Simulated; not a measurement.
# AsFK6, a composed functional: a self-consistent calculation at fixed positions

Program: an electronic-structure code (development build), plane waves with its own PAW datasets. The cell is a crystal's, with a point defect. It was generated, and needn't be a real material.

## Input

Lengths are in Å, energies in eV and positions fractional. Keys for the starting density, mixing and convergence are left out.

```yaml
crystal:
  lattice:
    - [-0.227262, -3.957868, 5.76093]
    - [3.3065, -2.060198, -5.731541]
    - [4.200902, 2.166535, 5.504569]
  atoms:
    - { symbol: As, position: [0.971616, 0.016007, 0.027619] }
    - { symbol: F, position: [0.502636, 0.485267, 0.525778] }
    - { symbol: K, position: [0.407598, 0.878616, 0.72126] }
    - { symbol: K, position: [0.094869, 0.257859, 0.755518] }
    - { symbol: K, position: [0.773345, 0.607005, 0.738073] }
    - { symbol: K, position: [0.590299, 0.066855, 0.249534] }
    - { symbol: K, position: [0.946592, 0.758148, 0.237118] }
    - { symbol: K, position: [0.237703, 0.3961, 0.240825] }
kpoints:
  mp_grid: { grid: [3, 3, 3], shift: [0.0, 0.0, 0.0] }
magnetization:
  spin_polarized: false
scf:
  occupations: { method: tetrahedron }
  lower_state_search: "off"
hamiltonian:
  pseudopotentials: { kind: paw }
  xc: { exchange: { rpw86: 0.38, b88: 0.62 }, correlation: pbe }
basis:
  ecutwfc: 420
```

## Result

- Free energy: -14970.5304 eV per cell, -1871.3163 eV per atom (its zero depends on the PAW datasets)
- Valence electrons: 76
- k-points at the start of the run: 14
- Spin: not polarised

Electrons near each atom are the smooth valence density's integral over a sphere (radii in Å: As 1.40, F 0.96, K 1.40). The spheres may overlap, only waves up to 11 Å⁻¹ are summed, and the values aren't ionic charges.

| Atom | Electrons |
|---|---|
| As 1 | 14.33 |
| F 2 | 6.67 |
| K 3 | 7.87 |
| K 4 | 7.95 |
| K 5 | 7.95 |
| K 6 | 7.99 |
| K 7 | 7.94 |
| K 8 | 7.99 |

Long-wave Fourier components of the smooth valence density, as its integral over the cell times exp(-iG·r), in electrons:

| h k l | d, Å | Re | Im |
|---|---|---|---|
| 0 0 1 | 6.276 | 6.42 | -1.41 |
| 1 0 0 | 5.719 | 9.05 | 0.72 |
| 1 -1 1 | 5.670 | 7.90 | 4.42 |
| 0 1 0 | 5.659 | 7.29 | 0.17 |
| 1 -1 0 | 5.265 | 19.2 | 4.59 |
| 1 0 1 | 4.938 | 21.1 | -1.41 |
| 0 1 -1 | 4.926 | 20.9 | 3.52 |
| 1 0 -1 | 3.755 | 18.7 | 4.92 |
| 0 1 1 | 3.726 | 14.9 | -6.24 |
| 1 -1 2 | 3.606 | 15.8 | -3.60 |
| 2 -1 1 | 3.489 | -1.32 | 3.01 |
| 1 -2 1 | 3.457 | 1.58 | 1.28 |
| 1 1 0 | 3.380 | -0.09 | 1.73 |
| 1 -1 -1 | 3.300 | 5.61 | 3.92 |

This state isn't known to be the ground state.
